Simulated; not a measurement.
# CrCu3N, ωPBEh: a self-consistent calculation at fixed positions

Program: an electronic-structure code (development build), plane waves with its own PAW datasets. The cell is a known structure type with other elements put in, at an estimated volume. It was generated, and needn't be a real material.

## Input

Lengths are in Å, energies in eV and positions fractional. Keys for the starting density, mixing and convergence are left out.

```yaml
crystal:
  lattice:
    - [3.708969, 0.0, 0.0]
    - [0.0, 3.708969, 0.0]
    - [0.0, 0.0, 3.708969]
  atoms:
    - { symbol: Cr, position: [0.0, 0.0, 0.0], spin: 3.0 }
    - { symbol: Cu, position: [0.0, 0.5, 0.5], spin: 1.0 }
    - { symbol: Cu, position: [0.5, 0.0, 0.5], spin: 1.0 }
    - { symbol: Cu, position: [0.5, 0.5, 0.0], spin: 1.0 }
    - { symbol: "N", position: [0.5, 0.5, 0.5] }
kpoints:
  mp_grid: { grid: [3, 3, 3], shift: [0, 0, 0] }
magnetization:
  spin_polarized: true
scf:
  occupations: { method: fermi_dirac }
hamiltonian:
  pseudopotentials: { kind: paw }
  xc: wpbeh
basis:
  ecutwfc: 420
```

## Result

The hybrid ran on the mesh above. Its free energy and density were then corrected to a 5×5×5 mesh, by adding the change that a PBE run showed between the two meshes.

- Free energy: -23631.9712 eV per cell, -4726.3942 eV per atom (its zero depends on the PAW datasets)
- Valence electrons: 76
- k-points at the start of the run: 4
- Spin: collinear
- Total spin moment of the cell: about 4.6 μB

Electrons near each atom are the smooth valence density's integral over a sphere (radii in Å: Cr 1.40, Cu 1.40, N 1.02). The spheres may overlap, only waves up to 11 Å⁻¹ are summed, and the values aren't ionic charges. The spin moments are the program's own, from other spheres that don't overlap.

| Atom | Electrons | Spin moment, μB |
|---|---|---|
| Cr 1 | 13.35 | 3.71 |
| Cu 2 | 19.61 | 0.04 |
| Cu 3 | 19.61 | 0.04 |
| Cu 4 | 19.61 | 0.04 |
| N 5 | 5.28 | 0.02 |

Long-wave Fourier components of the smooth valence density, as its integral over the cell times exp(-iG·r), in electrons:

| h k l | d, Å | Re | Im |
|---|---|---|---|
| 0 0 1 | 3.709 | -8.95 | 0.00 |
| 0 1 0 | 3.709 | -8.95 | 0.00 |
| 1 0 0 | 3.709 | -8.95 | 0.00 |
| 0 1 1 | 2.623 | -2.07 | 0.00 |
| 0 1 -1 | 2.623 | -2.07 | 0.00 |
| 1 0 1 | 2.623 | -2.07 | 0.00 |
| 1 0 -1 | 2.623 | -2.07 | 0.00 |
| 1 1 0 | 2.623 | -2.07 | 0.00 |
| 1 -1 0 | 2.623 | -2.07 | 0.00 |
| 1 1 1 | 2.141 | 40.9 | 0.00 |
| 1 1 -1 | 2.141 | 40.9 | 0.00 |
| 1 -1 1 | 2.141 | 40.9 | 0.00 |
| 1 -1 -1 | 2.141 | 40.9 | 0.00 |
| 0 0 2 | 1.855 | 40.1 | 0.00 |

This state isn't known to be the ground state. A hybrid can settle in a wrong state on a partly filled d or f shell, so these values are doubtful.
